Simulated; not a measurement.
# Se4In2Cd, PBE: a self-consistent calculation at fixed positions

Program: an electronic-structure code (development build), plane waves with its own PAW datasets. The cell is a known structure type with other elements put in, then strained and with its atoms displaced. It was generated, and needn't be a real material.

## Input

Lengths are in Å, energies in eV and positions fractional. Keys for the starting density, mixing and convergence are left out.

```yaml
crystal:
  lattice:
    - [4.140511, -0.033428, 0.021651]
    - [-2.099205, 3.465802, -0.020216]
    - [0.070372, -0.035246, 12.822013]
  atoms:
    - { symbol: Se, position: [0.04961, 0.04225, 0.330757] }
    - { symbol: Se, position: [0.291334, 0.638223, 0.099662] }
    - { symbol: In, position: [0.290882, 0.71405, 0.321435] }
    - { symbol: In, position: [0.357148, 0.620718, 0.806097] }
    - { symbol: Cd, position: [0.924961, 0.906601, 0.522063] }
    - { symbol: Se, position: [0.649339, 0.235924, 0.92712] }
    - { symbol: Se, position: [0.366233, 0.752912, 0.604038] }
kpoints:
  mp_grid: { grid: [5, 5, 2], shift: [0.0, 0.0, 0.0] }
magnetization:
  spin_polarized: false
scf:
  occupations: { method: fermi_dirac, width: 0.0261 }
  lower_state_search: "off"
hamiltonian:
  pseudopotentials: { kind: paw }
  xc: pbe
total_charge: -1
basis:
  ecutwfc: 420
```

## Result

- Free energy: -41313.6489 eV per cell, -5901.9498 eV per atom (its zero depends on the PAW datasets)
- Energy extrapolated to zero smearing: -41313.6442 eV per cell
- Valence electrons: 111
- k-points at the start of the run: 26
- Spin: not polarised

Electrons near each atom are the smooth valence density's integral over a sphere (radii in Å: Se 1.40, In 1.40, Cd 1.40). The spheres may overlap, only waves up to 11 Å⁻¹ are summed, and the values aren't ionic charges.

| Atom | Electrons |
|---|---|
| Se 1 | 15.82 |
| Se 2 | 14.81 |
| In 3 | 12.18 |
| In 4 | 11.48 |
| Cd 5 | 19.08 |
| Se 6 | 14.89 |
| Se 7 | 15.34 |

Long-wave Fourier components of the smooth valence density, as its integral over the cell times exp(-iG·r), in electrons:

| h k l | d, Å | Re | Im |
|---|---|---|---|
| 0 0 1 | 12.821 | -13.6 | -3.26 |
| 0 0 2 | 6.411 | 11.4 | 6.97 |
| 0 0 3 | 4.274 | 2.60 | 16.8 |
| 1 -1 0 | 3.576 | -7.83 | 21.9 |
| 1 0 0 | 3.524 | -1.10 | -22.8 |
| 1 -1 1 | 3.455 | -25.4 | -8.99 |
| 0 1 0 | 3.449 | 9.24 | 28.1 |
| 1 -1 -1 | 3.434 | -23.5 | 7.55 |
| 1 0 1 | 3.404 | -32.2 | -14.3 |
| 1 0 -1 | 3.393 | -10.7 | 19.8 |
| 0 1 -1 | 3.335 | -25.3 | -13.2 |
| 0 1 1 | 3.326 | -22.4 | -27.4 |
| 0 0 4 | 3.205 | -15.7 | -34.7 |
| 1 -1 2 | 3.139 | 14.7 | -1.59 |

This state isn't known to be the ground state.
